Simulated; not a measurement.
# InDyAg2, PBE +U with spin-orbit coupling: a self-consistent calculation at fixed positions

Program: an electronic-structure code (development build), plane waves with its own PAW datasets. The cell is a known structure type with other elements put in, then strained and with its atoms displaced. It was generated, and needn't be a real material.

## Input

Lengths are in Å, energies in eV and positions fractional. Keys for the starting density, mixing and convergence are left out.

```yaml
crystal:
  lattice:
    - [-0.070846, 3.41593, 3.345975]
    - [3.553345, -0.096228, 3.371358]
    - [3.490188, 3.378156, -0.033071]
  atoms:
    - { symbol: In, position: [0.002865, 0.0049, 0.99044] }
    - { symbol: Dy, position: [0.518279, 0.492136, 0.497236] }
    - { symbol: Ag, position: [0.238541, 0.274601, 0.242093] }
    - { symbol: Ag, position: [0.743158, 0.767187, 0.738946] }
kpoints:
  mp_grid: { grid: [5, 5, 5], shift: [0.0, 0.5, 0.0] }
magnetization:
  noncollinear: true
  spin_orbit: true
scf:
  occupations: { method: fermi_dirac, width: 0.0139 }
hamiltonian:
  pseudopotentials: { kind: paw_fr }
  xc: pbe
  hubbard:
    projectors: all-electron-ortho-atomic
    sites: [{ species: Ag, l: d, u_eff: 6.29 }]
basis:
  ecutwfc: 420
```

## Result

- Free energy: -31399.9495 eV per cell, -7849.9874 eV per atom (its zero depends on the PAW datasets)
- Energy extrapolated to zero smearing: -31399.9303 eV per cell
- Valence electrons: 71
- k-points at the start of the run: 63
- Spin: spinor wavefunctions, with every site's spin moment under 0.01 μB

Electrons near each atom are the smooth valence density's integral over a sphere (radii in Å: In 1.40, Dy 1.40, Ag 1.40). The spheres may overlap, only waves up to 11 Å⁻¹ are summed, and the values aren't ionic charges.

| Atom | Electrons |
|---|---|
| In 1 | 11.50 |
| Dy 2 | 17.91 |
| Ag 3 | 18.21 |
| Ag 4 | 18.21 |

Eigenvalues of the Hubbard occupation matrices (spin and orbital together):

- Ag 3 4d: 0.98 0.98 0.98 0.98 0.98 0.98 0.99 0.99 0.99 0.99
- Ag 4 4d: 0.98 0.98 0.98 0.98 0.98 0.98 0.99 0.99 0.99 0.99

Long-wave Fourier components of the smooth valence density, as its integral over the cell times exp(-iG·r), in electrons:

| h k l | d, Å | Re | Im |
|---|---|---|---|
| 0 1 0 | 4.061 | -6.35 | -0.95 |
| 1 0 0 | 4.020 | -5.11 | 1.59 |
| 0 0 1 | 3.967 | -5.92 | 0.28 |
| 1 1 1 | 3.915 | -5.01 | 0.81 |
| 0 1 1 | 3.555 | -5.45 | 3.22 |
| 1 0 1 | 3.443 | -5.36 | -4.24 |
| 1 1 0 | 3.375 | -5.43 | 0.72 |
| 1 -1 0 | 2.522 | 38.7 | 2.39 |
| 1 0 -1 | 2.451 | 38.0 | -1.93 |
| 1 2 1 | 2.444 | 37.8 | -3.18 |
| 0 1 -1 | 2.431 | 37.4 | -4.21 |
| 1 1 2 | 2.427 | 37.7 | 1.06 |
| 2 1 1 | 2.390 | 37.0 | -0.84 |
| 0 2 1 | 2.152 | -3.17 | -1.32 |

A later search on this cell and these settings reached a state 741 meV per atom lower, so the state above isn't the ground state. An open f shell has many self-consistent states, and a run often ends in a higher one.
